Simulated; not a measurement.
# Ag4S6Te2Se, PBE: a self-consistent calculation at fixed positions

Program: an electronic-structure code (development build), plane waves with its own PAW datasets. The cell is a crystal's, with a point defect. It was generated, and needn't be a real material.

## Input

Lengths are in Å, energies in eV and positions fractional. Keys for the starting density, mixing and convergence are left out.

```yaml
crystal:
  lattice:
    - [3.610677, 6.163798, 0.020068]
    - [3.543657, -6.124497, -0.011232]
    - [3.348024, -0.00051, -7.440808]
  atoms:
    - { symbol: Ag, position: [0.514025, 0.954731, 0.87109] }
    - { symbol: Ag, position: [0.929337, 0.456581, 0.354597] }
    - { symbol: S, position: [0.801867, 0.051496, 0.531929] }
    - { symbol: S, position: [0.020253, 0.792037, 0.084156] }
    - { symbol: Ag, position: [0.16842, 0.333049, 0.896875] }
    - { symbol: Ag, position: [0.258693, 0.146382, 0.424645] }
    - { symbol: Te, position: [0.610213, 0.798755, 0.389636] }
    - { symbol: Te, position: [0.788198, 0.601115, 0.892302] }
    - { symbol: S, position: [0.725408, 0.219723, 0.029159] }
    - { symbol: S, position: [0.248078, 0.725315, 0.536188] }
    - { symbol: S, position: [0.447458, 0.368206, 0.629061] }
    - { symbol: S, position: [0.417516, 0.517241, 0.109064] }
    - { symbol: Se, position: [0.123524, 0.332069, 0.558438] }
kpoints:
  mp_grid: { grid: [3, 3, 3], shift: [0.0, 0.5, 0.5] }
magnetization:
  spin_polarized: false
scf:
  occupations: { method: fermi_dirac }
  lower_state_search: "off"
hamiltonian:
  pseudopotentials: { kind: paw }
  xc: pbe
total_charge: -2
basis:
  ecutwfc: 420
```

## Result

- Free energy: -55182.3403 eV per cell, -4244.7954 eV per atom (its zero depends on the PAW datasets)
- Energy extrapolated to zero smearing: -55182.2244 eV per cell
- Valence electrons: 162
- k-points at the start of the run: 14
- Spin: not polarised

Electrons near each atom are the smooth valence density's integral over a sphere (radii in Å: Ag 1.40, S 1.32, Te 1.40, Se 1.40). The spheres may overlap, only waves up to 11 Å⁻¹ are summed, and the values aren't ionic charges.

| Atom | Electrons |
|---|---|
| Ag 1 | 17.91 |
| Ag 2 | 18.03 |
| S 3 | 5.56 |
| S 4 | 5.21 |
| Ag 5 | 17.97 |
| Ag 6 | 18.14 |
| Te 7 | 14.24 |
| Te 8 | 14.03 |
| S 9 | 5.28 |
| S 10 | 5.40 |
| S 11 | 5.35 |
| S 12 | 5.21 |
| Se 13 | 15.50 |

Long-wave Fourier components of the smooth valence density, as its integral over the cell times exp(-iG·r), in electrons:

| h k l | d, Å | Re | Im |
|---|---|---|---|
| 0 0 1 | 7.445 | -14.0 | 5.62 |
| 1 -1 0 | 6.144 | 2.35 | 22.2 |
| 1 0 0 | 5.794 | 5.53 | -11.1 |
| 0 1 0 | 5.736 | -14.0 | -19.1 |
| 1 0 1 | 5.670 | -3.54 | 7.06 |
| 0 1 1 | 5.636 | 4.06 | 16.7 |
| 1 -1 -1 | 4.750 | 1.80 | -11.6 |
| 1 -1 1 | 4.727 | -16.9 | -6.78 |
| 1 0 -1 | 3.936 | -16.3 | 21.8 |
| 0 1 -1 | 3.911 | -7.42 | 8.44 |
| 1 0 2 | 3.821 | -2.56 | -17.9 |
| 0 1 2 | 3.816 | 1.28 | -10.3 |
| 0 0 2 | 3.722 | 33.2 | 52.8 |
| 1 1 1 | 3.575 | 0.38 | 3.39 |

This state isn't known to be the ground state.
